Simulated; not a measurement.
# LuB2, PBE: a self-consistent calculation at fixed positions

Program: an electronic-structure code (development build), plane waves with its own PAW datasets. The cell is a known structure type with other elements put in, at an estimated volume. It was generated, and needn't be a real material.

## Input

Lengths are in Å, energies in eV and positions fractional. Keys for the starting density, mixing and convergence are left out.

```yaml
crystal:
  lattice:
    - [3.266169, 0.0, 0.0]
    - [-1.633085, 2.82859, 0.0]
    - [0.0, 0.0, 3.527463]
  atoms:
    - { symbol: Lu, position: [0.0, 0.0, 0.0] }
    - { symbol: B, position: [0.3333, 0.6667, 0.5] }
    - { symbol: B, position: [0.6666, 0.3333, 0.5] }
kpoints:
  mp_grid: { grid: [6, 6, 5], shift: [0.0, 0.0, 0.0] }
magnetization:
  spin_polarized: false
scf:
  occupations: { method: fermi_dirac }
  lower_state_search: "off"
hamiltonian:
  pseudopotentials: { kind: paw }
  xc: pbe
basis:
  ecutwfc: 420
```

## Result

- Free energy: -15046.2334 eV per cell, -5015.4111 eV per atom (its zero depends on the PAW datasets)
- Energy extrapolated to zero smearing: -15046.2108 eV per cell
- Valence electrons: 31
- k-points at the start of the run: 39
- Spin: not polarised

Electrons near each atom are the smooth valence density's integral over a sphere (radii in Å: Lu 1.40, B 1.15). The spheres may overlap, only waves up to 11 Å⁻¹ are summed, and the values aren't ionic charges.

| Atom | Electrons |
|---|---|
| Lu 1 | 23.29 |
| B 2 | 3.07 |
| B 3 | 3.07 |

Long-wave Fourier components of the smooth valence density, as its integral over the cell times exp(-iG·r), in electrons:

| h k l | d, Å | Re | Im |
|---|---|---|---|
| 0 0 1 | 3.527 | 15.3 | 0.00 |
| 0 1 0 | 2.829 | 15.3 | 0.00 |
| 1 0 0 | 2.829 | 15.3 | 0.00 |
| 1 -1 0 | 2.829 | 15.3 | 0.00 |
| 0 1 1 | 2.207 | 14.5 | 0.00 |
| 0 1 -1 | 2.207 | 14.5 | 0.00 |
| 1 0 1 | 2.207 | 14.5 | 0.00 |
| 1 0 -1 | 2.207 | 14.5 | 0.00 |
| 1 -1 1 | 2.207 | 14.5 | 0.00 |
| 1 -1 -1 | 2.207 | 14.5 | 0.00 |
| 0 0 2 | 1.764 | 11.3 | 0.00 |
| 1 1 0 | 1.633 | 9.98 | 0.00 |
| 1 -2 0 | 1.633 | 9.98 | 0.00 |
| 2 -1 0 | 1.633 | 9.98 | 0.00 |

This state isn't known to be the ground state.
